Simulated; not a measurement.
# Ir2Eu4Co6, PBE: a self-consistent calculation at fixed positions

Program: an electronic-structure code (development build), plane waves with its own PAW datasets. The cell is a known structure type with other elements put in, then strained and with its atoms displaced. It was generated, and needn't be a real material.

## Input

Lengths are in Å, energies in eV and positions fractional. Keys for the starting density, mixing and convergence are left out.

```yaml
crystal:
  lattice:
    - [5.20528, 0.046523, -0.051845]
    - [-2.56235, 4.494345, 0.010577]
    - [-0.07935, -0.027121, 7.836672]
  atoms:
    - { symbol: Ir, position: [0.995827, 0.003617, 0.010489] }
    - { symbol: Ir, position: [0.013016, 0.048427, 0.49143] }
    - { symbol: Eu, position: [0.680649, 0.325011, 0.564905] }
    - { symbol: Eu, position: [0.321059, 0.672782, 0.06069] }
    - { symbol: Eu, position: [0.666196, 0.325081, 0.957829] }
    - { symbol: Eu, position: [0.338114, 0.688516, 0.447189] }
    - { symbol: Co, position: [0.34006, 0.189593, 0.274346] }
    - { symbol: Co, position: [0.160719, 0.326116, 0.759691] }
    - { symbol: Co, position: [0.829773, 0.148935, 0.242149] }
    - { symbol: Co, position: [0.64954, 0.82879, 0.739968] }
    - { symbol: Co, position: [0.866235, 0.704794, 0.256702] }
    - { symbol: Co, position: [0.146372, 0.852384, 0.747871] }
kpoints:
  mp_grid: { grid: [4, 4, 3], shift: [0.5, 0.5, 0.0] }
magnetization:
  spin_polarized: false
scf:
  occupations: { method: fermi_dirac }
  lower_state_search: "off"
hamiltonian:
  pseudopotentials: { kind: paw }
  xc: pbe
basis:
  ecutwfc: 420
```

## Result

- Free energy: -89669.6478 eV per cell, -7472.4706 eV per atom (its zero depends on the PAW datasets)
- Energy extrapolated to zero smearing: -89668.1948 eV per cell
- Valence electrons: 204
- k-points at the start of the run: 24
- Spin: not polarised

Electrons near each atom are the smooth valence density's integral over a sphere (radii in Å: Ir 1.40, Eu 1.40, Co 1.39). The spheres may overlap, only waves up to 11 Å⁻¹ are summed, and the values aren't ionic charges.

| Atom | Electrons |
|---|---|
| Ir 1 | 16.29 |
| Ir 2 | 16.38 |
| Eu 3 | 15.06 |
| Eu 4 | 15.04 |
| Eu 5 | 15.05 |
| Eu 6 | 15.07 |
| Co 7 | 17.07 |
| Co 8 | 16.96 |
| Co 9 | 17.25 |
| Co 10 | 16.84 |
| Co 11 | 17.06 |
| Co 12 | 16.91 |

Long-wave Fourier components of the smooth valence density, as its integral over the cell times exp(-iG·r), in electrons:

| h k l | d, Å | Re | Im |
|---|---|---|---|
| 0 0 1 | 7.835 | -2.16 | -2.31 |
| 1 0 0 | 4.544 | 19.4 | -1.35 |
| 0 1 0 | 4.517 | 22.6 | -3.63 |
| 1 -1 0 | 4.475 | 16.0 | 4.08 |
| 1 0 -1 | 3.967 | -6.69 | 3.72 |
| 0 1 -1 | 3.925 | 6.06 | 3.82 |
| 0 0 2 | 3.918 | -23.2 | -0.21 |
| 1 -1 -1 | 3.909 | 7.80 | 1.08 |
| 0 1 1 | 3.902 | -9.59 | -0.93 |
| 1 0 1 | 3.896 | 10.7 | -0.39 |
| 1 -1 1 | 3.863 | -9.67 | -1.82 |
| 1 0 -2 | 2.998 | -16.2 | 0.56 |
| 0 1 -2 | 2.969 | -12.9 | -4.30 |
| 1 -1 -2 | 2.968 | -18.1 | -4.07 |

This state isn't known to be the ground state.
